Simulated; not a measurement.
# Se2Li2K2, PBE: a self-consistent calculation at fixed positions

Program: an electronic-structure code (development build), plane waves with its own PAW datasets. The cell is a known structure type with other elements put in, at an estimated volume. It was generated, and needn't be a real material.

## Input

Lengths are in Å, energies in eV and positions fractional. Keys for the starting density, mixing and convergence are left out.

```yaml
crystal:
  lattice:
    - [4.671756, 0.0, 0.0]
    - [0.0, 4.671756, 0.0]
    - [0.0, 0.0, 7.450287]
  atoms:
    - { symbol: Se, position: [0.25, 0.25, 0.2056] }
    - { symbol: Se, position: [0.75, 0.75, 0.7944] }
    - { symbol: Li, position: [0.75, 0.25, 0.0] }
    - { symbol: Li, position: [0.25, 0.75, 0.0] }
    - { symbol: K, position: [0.25, 0.25, 0.67] }
    - { symbol: K, position: [0.75, 0.75, 0.33] }
kpoints:
  mp_grid: { grid: [4, 4, 3], shift: [0.5, 0.5, 0.5] }
magnetization:
  spin_polarized: false
scf:
  occupations: { method: fermi_dirac }
  lower_state_search: "off"
hamiltonian:
  pseudopotentials: { kind: paw }
  xc: pbe
basis:
  ecutwfc: 420
```

## Result

- Free energy: -14430.3076 eV per cell, -2405.0513 eV per atom (its zero depends on the PAW datasets)
- Energy extrapolated to zero smearing: -14430.3076 eV per cell
- Valence electrons: 56
- k-points at the start of the run: 6
- Spin: not polarised

Electrons near each atom are the smooth valence density's integral over a sphere (radii in Å: Se 1.40, Li 1.40, K 1.40). The spheres may overlap, only waves up to 11 Å⁻¹ are summed, and the values aren't ionic charges.

| Atom | Electrons |
|---|---|
| Se 1 | 14.99 |
| Se 2 | 14.99 |
| Li 3 | 2.53 |
| Li 4 | 2.53 |
| K 5 | 7.81 |
| K 6 | 7.81 |

Long-wave Fourier components of the smooth valence density, as the integral over the cell of the density times exp(-iG·r), in electrons:

| h k l | d, Å | Re | Im |
|---|---|---|---|
| 0 0 1 | 7.450 | 6.01 | 0.00 |
| 0 1 1 | 3.958 | -13.8 | 0.00 |
| 0 1 -1 | 3.958 | 13.8 | 0.00 |
| 1 0 1 | 3.958 | -13.8 | 0.00 |
| 1 0 -1 | 3.958 | 13.8 | 0.00 |
| 0 0 2 | 3.725 | -23.5 | 0.00 |
| 1 1 0 | 3.303 | -30.4 | 0.00 |
| 1 -1 0 | 3.303 | 30.4 | 0.00 |
| 1 1 1 | 3.020 | 2.57 | 0.00 |
| 1 1 -1 | 3.020 | 2.57 | 0.00 |
| 1 -1 1 | 3.020 | -2.57 | 0.00 |
| 1 -1 -1 | 3.020 | -2.57 | 0.00 |
| 0 1 2 | 2.913 | -19.6 | 0.00 |
| 0 1 -2 | 2.913 | 19.6 | 0.00 |

This state isn't known to be the ground state.
